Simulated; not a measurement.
# Si2ThOs2, PBE: a self-consistent calculation at fixed positions

Program: an electronic-structure code (development build), plane waves with its own PAW datasets. The cell matches entry 1538228 of the Crystallography Open Database, at 0.999 times its volume per atom.

## Input

Lengths are in Å, energies in eV and positions fractional. Keys for the starting density, mixing and convergence are left out.

```yaml
crystal:
  lattice:
    - [0.0, 4.188129, 0.0]
    - [4.188129, 0.0, 0.0]
    - [2.094064, 2.094064, -4.903161]
  atoms:
    - { symbol: Si, position: [0.375, 0.375, 0.25] }
    - { symbol: Si, position: [0.625, 0.625, 0.75] }
    - { symbol: Th, position: [0.0, 0.0, 0.0] }
    - { symbol: Os, position: [0.75, 0.25, 0.5] }
    - { symbol: Os, position: [0.25, 0.75, 0.5] }
kpoints:
  mp_grid: { grid: [5, 5, 4], shift: [0.0, 0.0, 0.0] }
magnetization:
  spin_polarized: false
scf:
  occupations: { method: fermi_dirac }
  lower_state_search: "off"
hamiltonian:
  pseudopotentials: { kind: paw }
  xc: pbe
basis:
  ecutwfc: 420
```

## Result

- Free energy: -37278.1617 eV per cell, -7455.6323 eV per atom (its zero depends on the PAW datasets)
- Energy extrapolated to zero smearing: -37278.1200 eV per cell
- Valence electrons: 52
- k-points at the start of the run: 33
- Spin: not polarised

Electrons near each atom are the smooth valence density's integral over a sphere (radii in Å: Si 1.40, Th 1.40, Os 1.40). The spheres may overlap, only waves up to 11 Å⁻¹ are summed, and the values aren't ionic charges.

| Atom | Electrons |
|---|---|
| Si 1 | 4.07 |
| Si 2 | 4.07 |
| Th 3 | 8.57 |
| Os 4 | 15.12 |
| Os 5 | 15.12 |

Long-wave Fourier components of the smooth valence density, as its integral over the cell times exp(-iG·r), in electrons:

| h k l | d, Å | Re | Im |
|---|---|---|---|
| 0 0 1 | 4.903 | -18.1 | 0.00 |
| 1 0 0 | 3.852 | 3.18 | 0.00 |
| 0 1 0 | 3.852 | 3.18 | 0.00 |
| 0 1 1 | 3.852 | 3.18 | 0.00 |
| 1 0 1 | 3.852 | 3.18 | 0.00 |
| 1 1 1 | 2.962 | -12.2 | 0.00 |
| 1 -1 0 | 2.962 | -12.2 | 0.00 |
| 0 1 2 | 2.577 | 3.55 | 0.00 |
| 0 1 -1 | 2.577 | 3.54 | 0.00 |
| 1 0 -1 | 2.577 | 3.54 | 0.00 |
| 1 0 2 | 2.577 | 3.55 | 0.00 |
| 1 1 0 | 2.535 | 17.3 | 0.00 |
| 1 1 2 | 2.535 | 17.4 | 0.00 |
| 1 -1 1 | 2.535 | 17.4 | 0.00 |

This state isn't known to be the ground state.
